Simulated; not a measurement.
# Eu2Be2Mg4, PBE: a self-consistent calculation at fixed positions

Program: an electronic-structure code (development build), plane waves with its own PAW datasets. The cell is a known structure type with other elements put in, then strained and with its atoms displaced. It was generated, and needn't be a real material.

## Input

Lengths are in Å, energies in eV and positions fractional. Keys for the starting density, mixing and convergence are left out.

```yaml
crystal:
  lattice:
    - [4.195197, -0.075726, 0.007584]
    - [2.189895, -5.137283, -0.035667]
    - [-0.015002, -0.064036, -8.12236]
  atoms:
    - { symbol: Eu, position: [0.396063, 0.139744, 0.736956] }
    - { symbol: Eu, position: [0.53466, 0.819954, 0.222177] }
    - { symbol: Be, position: [0.712406, 0.526294, 0.753456] }
    - { symbol: Be, position: [0.221911, 0.493132, 0.270261] }
    - { symbol: Mg, position: [0.087236, 0.683855, 0.943402] }
    - { symbol: Mg, position: [0.855264, 0.34386, 0.464358] }
    - { symbol: Mg, position: [0.853628, 0.358769, 0.017886] }
    - { symbol: Mg, position: [0.265974, 0.6472, 0.538382] }
kpoints:
  mp_grid: { grid: [5, 4, 3], shift: [0.0, 0.5, 0.5] }
magnetization:
  spin_polarized: false
scf:
  occupations: { method: fermi_dirac }
  lower_state_search: "off"
hamiltonian:
  pseudopotentials: { kind: paw }
  xc: pbe
basis:
  ecutwfc: 420
```

## Result

- Free energy: -25397.2474 eV per cell, -3174.6559 eV per atom (its zero depends on the PAW datasets)
- Energy extrapolated to zero smearing: -25396.3614 eV per cell
- Valence electrons: 78
- k-points at the start of the run: 30
- Spin: not polarised

Electrons near each atom are the smooth valence density's integral over a sphere (radii in Å: Eu 1.40, Be 1.31, Mg 1.40). The spheres may overlap, only waves up to 11 Å⁻¹ are summed, and the values aren't ionic charges.

| Atom | Electrons |
|---|---|
| Eu 1 | 14.78 |
| Eu 2 | 14.82 |
| Be 3 | 1.87 |
| Be 4 | 1.77 |
| Mg 5 | 9.09 |
| Mg 6 | 9.12 |
| Mg 7 | 9.13 |
| Mg 8 | 9.16 |

Long-wave Fourier components of the smooth valence density, as its integral over the cell times exp(-iG·r), in electrons:

| h k l | d, Å | Re | Im |
|---|---|---|---|
| 0 0 1 | 8.122 | 1.09 | 2.57 |
| 0 1 0 | 5.096 | -7.44 | 2.95 |
| 0 1 1 | 4.348 | 15.6 | 5.79 |
| 0 1 -1 | 4.287 | -12.7 | 1.79 |
| 0 0 2 | 4.061 | 2.92 | -2.51 |
| 1 1 0 | 3.928 | -6.52 | -10.0 |
| 1 0 0 | 3.829 | -4.92 | -3.96 |
| 1 1 1 | 3.539 | -21.5 | -1.56 |
| 1 1 -1 | 3.533 | 8.96 | 3.77 |
| 1 0 -1 | 3.477 | -6.66 | 2.87 |
| 1 0 1 | 3.451 | 18.0 | 6.85 |
| 0 1 2 | 3.200 | -21.7 | -5.10 |
| 0 1 -2 | 3.152 | -24.6 | 1.61 |
| 1 1 2 | 2.826 | 19.8 | 2.51 |

This state isn't known to be the ground state.
